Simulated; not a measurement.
# RuS, r2SCAN: a self-consistent calculation at fixed positions

Program: an electronic-structure code (development build), plane waves with its own PAW datasets. The cell is a known structure type with other elements put in, then strained and with its atoms displaced. It was generated, and needn't be a real material.

## Input

Lengths are in Å, energies in eV and positions fractional. Keys for the starting density, mixing and convergence are left out.

```yaml
crystal:
  lattice:
    - [3.224633, 0.001666, -0.007632]
    - [0.001666, 3.169316, -0.000373]
    - [-0.007632, -0.000373, 3.215838]
  atoms:
    - { symbol: Ru, position: [0.497974, 0.534424, 0.484158] }
    - { symbol: S, position: [0.024855, 0.983977, 0.878661] }
kpoints:
  mp_grid: { grid: [6, 6, 6], shift: [0.0, 0.5, 0.0] }
magnetization:
  spin_polarized: false
scf:
  occupations: { method: fermi_dirac }
  lower_state_search: "off"
hamiltonian:
  pseudopotentials: { kind: paw }
  xc: r2scan
basis:
  ecutwfc: 500
```

## Result

- Free energy: -6795.6481 eV per cell, -3397.8240 eV per atom (its zero depends on the PAW datasets)
- Energy extrapolated to zero smearing: -6795.6109 eV per cell
- Valence electrons: 22
- k-points at the start of the run: 108
- Spin: not polarised

Electrons near each atom are the smooth valence density's integral over a sphere (radii in Å: Ru 1.40, S 1.32). The spheres may overlap, only waves up to 11 Å⁻¹ are summed, and the values aren't ionic charges.

| Atom | Electrons |
|---|---|
| Ru 1 | 14.85 |
| S 2 | 5.28 |

Long-wave Fourier components of the smooth valence density, as its integral over the cell times exp(-iG·r), in electrons:

| h k l | d, Å | Re | Im |
|---|---|---|---|
| 1 0 0 | 3.225 | -7.42 | -0.59 |
| 0 0 1 | 3.216 | -8.09 | 1.00 |
| 0 1 0 | 3.169 | -7.07 | 2.47 |
| 1 0 -1 | 2.282 | 7.87 | -1.60 |
| 1 0 1 | 2.272 | 8.05 | 1.49 |
| 1 1 0 | 2.261 | 8.13 | -1.49 |
| 1 -1 0 | 2.259 | 8.04 | 1.29 |
| 0 1 -1 | 2.258 | 7.62 | -2.91 |
| 0 1 1 | 2.257 | 7.76 | 0.07 |
| 1 1 -1 | 1.853 | -4.48 | 1.15 |
| 1 -1 -1 | 1.851 | -4.73 | -1.05 |
| 1 1 1 | 1.847 | -4.62 | 0.82 |
| 1 -1 1 | 1.846 | -4.32 | -1.39 |
| 2 0 0 | 1.612 | 3.88 | 0.07 |

This state isn't known to be the ground state.
